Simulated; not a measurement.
# Ba2CoO6W, PBE: a self-consistent calculation at fixed positions

Program: an electronic-structure code (development build), plane waves with its own PAW datasets. The cell is disordered. It was generated, and needn't be a real material.

## Input

Lengths are in Å, energies in eV and positions fractional. Keys for the starting density, mixing and convergence are left out.

```yaml
crystal:
  lattice:
    - [5.099553, -0.334208, 1.016869]
    - [1.243961, 5.251766, -0.599726]
    - [0.225669, 0.751314, 4.939557]
  atoms:
    - { symbol: Ba, position: [0.662229, 0.693231, 0.008493] }
    - { symbol: Ba, position: [0.581987, 0.22544, 0.606979] }
    - { symbol: Co, position: [0.139645, 0.093312, 0.054065] }
    - { symbol: O, position: [0.013162, 0.364191, 0.331867] }
    - { symbol: O, position: [0.859262, 0.622416, 0.486886] }
    - { symbol: O, position: [0.247283, 0.569595, 0.332286] }
    - { symbol: O, position: [0.703529, 0.193924, 0.073217] }
    - { symbol: O, position: [0.168944, 0.509917, 0.043105] }
    - { symbol: O, position: [0.373167, 0.297836, 0.192606] }
    - { symbol: W, position: [0.132278, 0.907156, 0.590157] }
kpoints:
  mp_grid: { grid: [4, 4, 4], shift: [0.0, 0.0, 0.0] }
magnetization:
  spin_polarized: false
scf:
  occupations: { method: fermi_dirac }
  lower_state_search: "off"
hamiltonian:
  pseudopotentials: { kind: paw }
  xc: pbe
basis:
  ecutwfc: 420
```

## Result

- Free energy: -30792.1480 eV per cell, -3079.2148 eV per atom (its zero depends on the PAW datasets)
- Energy extrapolated to zero smearing: -30791.9946 eV per cell
- Valence electrons: 87
- k-points at the start of the run: 36
- Spin: not polarised

Electrons near each atom are the smooth valence density's integral over a sphere (radii in Å: Ba 1.40, Co 1.39, O 0.95, W 1.40). The spheres may overlap, only waves up to 11 Å⁻¹ are summed, and the values aren't ionic charges.

| Atom | Electrons |
|---|---|
| Ba 1 | 7.50 |
| Ba 2 | 7.56 |
| Co 3 | 16.75 |
| O 4 | 5.61 |
| O 5 | 5.54 |
| O 6 | 5.64 |
| O 7 | 5.56 |
| O 8 | 5.55 |
| O 9 | 5.63 |
| W 10 | 12.15 |

Long-wave Fourier components of the smooth valence density, as its integral over the cell times exp(-iG·r), in electrons:

| h k l | d, Å | Re | Im |
|---|---|---|---|
| 0 1 0 | 5.376 | 3.29 | -10.5 |
| 1 0 0 | 5.029 | 13.9 | -15.6 |
| 0 0 1 | 4.870 | 7.79 | -13.9 |
| 1 0 1 | 3.969 | -9.63 | -7.90 |
| 1 1 0 | 3.945 | 2.39 | -3.29 |
| 0 1 1 | 3.637 | -3.25 | -1.97 |
| 0 1 -1 | 3.582 | 15.3 | -20.4 |
| 1 -1 0 | 3.450 | 8.05 | -9.45 |
| 1 1 1 | 3.389 | -2.11 | -1.83 |
| 1 0 -1 | 3.163 | 5.86 | -1.85 |
| 1 -1 1 | 3.027 | 22.1 | 7.15 |
| 1 1 -1 | 2.819 | -2.74 | -13.3 |
| 0 2 0 | 2.688 | 2.05 | -11.8 |
| 1 -1 -1 | 2.642 | 2.43 | 9.15 |

This state isn't known to be the ground state.
